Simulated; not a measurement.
# I6As4, PBE: a self-consistent calculation at fixed positions

Program: an electronic-structure code (development build), plane waves with its own PAW datasets. The cell is a known structure type with other elements put in, at an estimated volume. It was generated, and needn't be a real material.

## Input

Lengths are in Å, energies in eV and positions fractional. Keys for the starting density, mixing and convergence are left out.

```yaml
crystal:
  lattice:
    - [0.0, 4.299899, 0.0]
    - [7.695488, -2.149949, 0.0]
    - [0.92362, 0.0, -10.557003]
  atoms:
    - { symbol: I, position: [0.375, 0.75, 0.966] }
    - { symbol: I, position: [0.625, 0.25, 0.034] }
    - { symbol: I, position: [0.78, 0.56, 0.663] }
    - { symbol: I, position: [0.22, 0.44, 0.337] }
    - { symbol: As, position: [0.615, 0.23, 0.555] }
    - { symbol: As, position: [0.385, 0.77, 0.445] }
    - { symbol: I, position: [0.032, 0.064, 0.718] }
    - { symbol: I, position: [0.968, 0.936, 0.282] }
    - { symbol: As, position: [0.205, 0.41, 0.855] }
    - { symbol: As, position: [0.795, 0.59, 0.145] }
kpoints:
  mp_grid: { grid: [4, 3, 2], shift: [0.0, 0.0, 0.0] }
magnetization:
  spin_polarized: false
scf:
  occupations: { method: gaussian, width: 0.0135 }
  lower_state_search: "off"
hamiltonian:
  pseudopotentials: { kind: paw }
  xc: pbe
basis:
  ecutwfc: 420
```

## Result

- Free energy: -64497.6659 eV per cell, -6449.7666 eV per atom (its zero depends on the PAW datasets)
- Energy extrapolated to zero smearing: -64497.6653 eV per cell
- Valence electrons: 162
- k-points at the start of the run: 14
- Spin: not polarised

Electrons near each atom are the smooth valence density's integral over a sphere (radii in Å: I 1.40, As 1.40). The spheres may overlap, only waves up to 11 Å⁻¹ are summed, and the values aren't ionic charges.

| Atom | Electrons |
|---|---|
| I 1 | 14.99 |
| I 2 | 14.99 |
| I 3 | 14.96 |
| I 4 | 14.96 |
| As 5 | 13.58 |
| As 6 | 13.58 |
| I 7 | 14.97 |
| I 8 | 14.97 |
| As 9 | 13.57 |
| As 10 | 13.57 |

Long-wave Fourier components of the smooth valence density, as its integral over the cell times exp(-iG·r), in electrons:

| h k l | d, Å | Re | Im |
|---|---|---|---|
| 0 0 1 | 10.557 | -1.14 | 0.00 |
| 0 1 0 | 7.666 | -20.2 | 0.00 |
| 0 1 1 | 6.477 | 7.96 | 0.00 |
| 0 1 -1 | 5.961 | -24.0 | 0.00 |
| 0 0 2 | 5.279 | 0.27 | 0.00 |
| 0 1 2 | 4.536 | -12.6 | 0.00 |
| 0 1 -2 | 4.181 | 5.44 | 0.00 |
| 1 0 0 | 4.140 | 0.40 | 0.00 |
| 1 -1 0 | 4.140 | 0.40 | 0.00 |
| 1 -1 -1 | 3.886 | -3.44 | 0.00 |
| 1 0 1 | 3.886 | -3.44 | 0.00 |
| 0 2 0 | 3.833 | -2.27 | 0.00 |
| 1 0 -1 | 3.824 | -3.98 | 0.00 |
| 1 -1 1 | 3.824 | -3.97 | 0.00 |

This state isn't known to be the ground state.
